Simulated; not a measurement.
# Cu3S2Fe2O2Sb3Ti2, r2SCAN: a self-consistent calculation at fixed positions

Program: an electronic-structure code (development build), plane waves with its own PAW datasets. The cell is a stack of two films. It was generated, and needn't be a real material.

## Input

Lengths are in Å, energies in eV and positions fractional. Keys for the starting density, mixing and convergence are left out.

```yaml
crystal:
  lattice:
    - [3.947269, 0.002277, -0.028179]
    - [0.002277, 3.916844, -0.070546]
    - [-0.126725, -0.31726, 17.635447]
  atoms:
    - { symbol: Cu, position: [0.691, 0.086652, 0.123366] }
    - { symbol: Cu, position: [0.180044, 0.508746, 0.141648] }
    - { symbol: S, position: [0.153567, 0.021688, 0.066526] }
    - { symbol: S, position: [0.706526, 0.518855, 0.211987] }
    - { symbol: Fe, position: [0.161924, 0.585432, 0.390998] }
    - { symbol: Fe, position: [0.684378, 0.015693, 0.386241] }
    - { symbol: O, position: [0.15596, 0.017183, 0.337328] }
    - { symbol: O, position: [0.655299, 0.55078, 0.420432] }
    - { symbol: Sb, position: [0.973632, 0.641405, 0.617938] }
    - { symbol: Sb, position: [0.446536, 0.070242, 0.729998] }
    - { symbol: Ti, position: [0.929995, 0.582748, 0.782315] }
    - { symbol: Ti, position: [0.445958, 0.121623, 0.561407] }
    - { symbol: Sb, position: [0.467058, 0.607751, 0.928497] }
    - { symbol: Cu, position: [0.947028, 0.079449, 0.918595] }
kpoints:
  mp_grid: { grid: [5, 5, 1], shift: [0.0, 0.5, 0.0] }
magnetization:
  spin_polarized: false
scf:
  occupations: { method: fermi_dirac }
  lower_state_search: "off"
hamiltonian:
  pseudopotentials: { kind: paw }
  xc: r2scan
basis:
  ecutwfc: 500
```

## Result

- Free energy: -56314.4873 eV per cell, -4022.4634 eV per atom (its zero depends on the PAW datasets)
- Energy extrapolated to zero smearing: -56314.2460 eV per cell
- Valence electrons: 182
- k-points at the start of the run: 13
- Spin: not polarised

Electrons near each atom are the smooth valence density's integral over a sphere (radii in Å: Cu 1.40, S 1.32, Fe 1.40, O 0.95, Sb 1.40, Ti 1.40). The spheres may overlap, only waves up to 11 Å⁻¹ are summed, and the values aren't ionic charges.

| Atom | Electrons |
|---|---|
| Cu 1 | 18.86 |
| Cu 2 | 18.71 |
| S 3 | 5.50 |
| S 4 | 5.28 |
| Fe 5 | 15.60 |
| Fe 6 | 15.58 |
| O 7 | 5.51 |
| O 8 | 5.62 |
| Sb 9 | 13.16 |
| Sb 10 | 13.16 |
| Ti 11 | 10.56 |
| Ti 12 | 10.49 |
| Sb 13 | 12.98 |
| Cu 14 | 18.33 |

Long-wave Fourier components of the smooth valence density, as its integral over the cell times exp(-iG·r), in electrons:

| h k l | d, Å | Re | Im |
|---|---|---|---|
| 0 0 1 | 17.625 | 7.99 | -8.08 |
| 0 0 2 | 8.813 | 4.64 | 3.12 |
| 0 0 3 | 5.875 | -3.66 | -23.1 |
| 0 0 4 | 4.406 | -64.9 | 28.3 |
| 1 0 0 | 3.947 | 8.66 | 3.97 |
| 0 1 0 | 3.915 | 7.12 | 0.02 |
| 1 0 -1 | 3.863 | 9.01 | 1.35 |
| 0 1 -1 | 3.851 | 7.40 | -15.8 |
| 1 0 1 | 3.840 | 6.59 | 4.30 |
| 0 1 1 | 3.793 | 0.61 | -6.07 |
| 0 1 -2 | 3.627 | 17.8 | -7.52 |
| 1 0 -2 | 3.622 | 3.65 | -3.60 |
| 1 0 2 | 3.583 | -7.79 | 7.02 |
| 0 1 2 | 3.531 | -3.59 | 4.36 |

This state isn't known to be the ground state.
